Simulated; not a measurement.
# SbS4Na3, a composed functional: a self-consistent calculation at fixed positions

Program: an electronic-structure code (development build), plane waves with its own PAW datasets. The cell is a known structure type with other elements put in, then strained and with its atoms displaced. It was generated, and needn't be a real material.

## Input

Lengths are in Å, energies in eV and positions fractional. Keys for the starting density, mixing and convergence are left out.

```yaml
crystal:
  lattice:
    - [-3.816722, 3.874327, 3.847547]
    - [3.656266, -3.738854, 3.551618]
    - [3.762591, 3.684724, -3.712074]
  atoms:
    - { symbol: Sb, position: [0.000886, 0.968905, 0.024157] }
    - { symbol: S, position: [0.405513, 0.4134, 0.360642] }
    - { symbol: S, position: [0.638408, 0.001226, 0.015204] }
    - { symbol: S, position: [0.989288, 0.019923, 0.640546] }
    - { symbol: S, position: [0.998354, 0.629998, 0.964439] }
    - { symbol: Na, position: [0.958293, 0.446658, 0.462158] }
    - { symbol: Na, position: [0.512917, 0.007704, 0.498312] }
    - { symbol: Na, position: [0.437572, 0.435195, 0.959203] }
kpoints:
  mp_grid: { grid: [2, 2, 2], shift: [0, 0, 0] }
magnetization:
  spin_polarized: false
scf:
  occupations: { method: fermi_dirac }
hamiltonian:
  pseudopotentials: { kind: paw }
  xc: { preset: r2scan0, exx: 0.09 }
basis:
  ecutwfc: 500
```

## Result

The hybrid ran on the mesh above. Its free energy and density were then corrected to a 4×4×4 mesh, by adding the change that an r2SCAN run showed between the two meshes.

- Free energy: -14593.0811 eV per cell, -1824.1351 eV per atom (its zero depends on the PAW datasets)
- Valence electrons: 66
- k-points at the start of the run: 8
- Spin: not polarised

Electrons near each atom are the smooth valence density's integral over a sphere (radii in Å: Sb 1.40, S 1.32, Na 1.40). The spheres may overlap, only waves up to 11 Å⁻¹ are summed, and the values aren't ionic charges.

| Atom | Electrons |
|---|---|
| Sb 1 | 13.33 |
| S 2 | 5.19 |
| S 3 | 5.24 |
| S 4 | 5.25 |
| S 5 | 5.61 |
| Na 6 | 8.19 |
| Na 7 | 8.14 |
| Na 8 | 8.25 |

Long-wave Fourier components of the smooth valence density, as the integral over the cell of the density times exp(-iG·r), in electrons:

| h k l | d, Å | Re | Im |
|---|---|---|---|
| 1 0 0 | 5.380 | 7.11 | 0.95 |
| 1 0 -1 | 5.350 | 7.15 | -3.16 |
| 1 -1 0 | 5.327 | 7.24 | -0.35 |
| 0 0 1 | 5.256 | 7.28 | -1.15 |
| 0 1 -1 | 5.191 | 6.88 | 3.72 |
| 0 1 0 | 5.125 | 7.10 | -3.42 |
| 1 -1 1 | 3.777 | 22.0 | -1.47 |
| 1 -1 -1 | 3.707 | 21.4 | -5.05 |
| 1 1 -1 | 3.695 | 19.2 | 10.6 |
| 2 -1 0 | 3.139 | 0.69 | -12.6 |
| 2 0 -1 | 3.119 | -0.01 | -2.85 |
| 2 -1 -1 | 3.112 | 1.31 | -8.62 |
| 1 0 1 | 3.064 | 3.85 | -1.45 |
| 1 0 -2 | 3.047 | 0.34 | 8.40 |

This state isn't known to be the ground state.
